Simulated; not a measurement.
# SC2SiNOH5, a composed functional: a self-consistent calculation at fixed positions

Program: an electronic-structure code (development build), plane waves with its own PAW datasets. The system is an isolated atom, molecule or cluster in a periodic box.

## Input

Lengths are in Å, energies in eV and positions fractional. Keys for the starting density, mixing and convergence are left out.

```yaml
crystal:
  lattice:
    - [14.499778, 0.0, 0.0]
    - [0.0, 11.842936, 0.0]
    - [0.0, 0.0, 12.465059]
  atoms:
    - { symbol: S, position: [0.474039513, 0.442319451, 0.431384987] }
    - { symbol: C, position: [0.487473089, 0.543606551, 0.54406433] }
    - { symbol: Si, position: [0.605294217, 0.520424104, 0.599460252] }
    - { symbol: "N", position: [0.693591293, 0.523885782, 0.643575035] }
    - { symbol: C, position: [0.35126976, 0.425001014, 0.443012227] }
    - { symbol: O, position: [0.306408707, 0.537925179, 0.437071323] }
    - { symbol: H, position: [0.437065701, 0.517340458, 0.602224272] }
    - { symbol: H, position: [0.472631927, 0.62485163, 0.517875725] }
    - { symbol: H, position: [0.337738678, 0.390150689, 0.513673906] }
    - { symbol: H, position: [0.324998577, 0.37514837, 0.386468735] }
    - { symbol: H, position: [0.31276049, 0.555421305, 0.356424965] }
kpoints:
  mp_grid: { grid: [1, 1, 1], shift: [0, 0, 0] }
magnetization:
  spin_polarized: false
scf:
  occupations: { method: fermi_dirac }
hamiltonian:
  pseudopotentials: { kind: paw }
  xc:
    exchange: pbe
    correlation: pbe
    exx: { coeff: 0.151, omega: 0.111 }
basis:
  ecutwfc: 420
```

## Result

- Free energy: -3064.7793 eV per cell, -278.6163 eV per atom (its zero depends on the PAW datasets)
- Valence electrons: 34
- k-points at the start of the run: 1
- Spin: not polarised

Electrons near each atom are the smooth valence density's integral over a sphere (radii in Å: S 1.32, C 1.06, Si 1.40, N 1.02, O 0.95, H 0.66). The spheres may overlap, only waves up to 11 Å⁻¹ are summed, and the values aren't ionic charges.

| Atom | Electrons |
|---|---|
| S 1 | 5.66 |
| C 2 | 4.44 |
| Si 3 | 5.05 |
| N 4 | 4.96 |
| C 5 | 4.75 |
| O 6 | 5.84 |
| H 7 | 0.88 |
| H 8 | 0.93 |
| H 9 | 1.02 |
| H 10 | 1.01 |
| H 11 | 0.91 |

Long-wave Fourier components of the smooth valence density, as its integral over the cell times exp(-iG·r), in electrons:

| h k l | d, Å | Re | Im |
|---|---|---|---|
| 1 0 0 | 14.500 | -21.6 | -5.75 |
| 0 0 1 | 12.465 | -28.0 | 0.65 |
| 0 1 0 | 11.843 | -30.7 | -0.25 |
| 1 0 1 | 9.452 | 8.93 | 6.64 |
| 1 0 -1 | 9.452 | 27.6 | 6.91 |
| 1 1 0 | 9.172 | 17.5 | 5.37 |
| 1 -1 0 | 9.172 | 21.2 | 4.10 |
| 0 1 1 | 8.586 | 22.9 | -0.56 |
| 0 1 -1 | 8.586 | 27.4 | 1.39 |
| 1 1 1 | 7.388 | -4.50 | -6.46 |
| 1 1 -1 | 7.388 | -25.3 | -6.31 |
| 1 -1 1 | 7.388 | -10.9 | -4.45 |
| 1 -1 -1 | 7.388 | -24.5 | -5.98 |
| 2 0 0 | 7.250 | -0.13 | 6.29 |

This state isn't known to be the ground state.
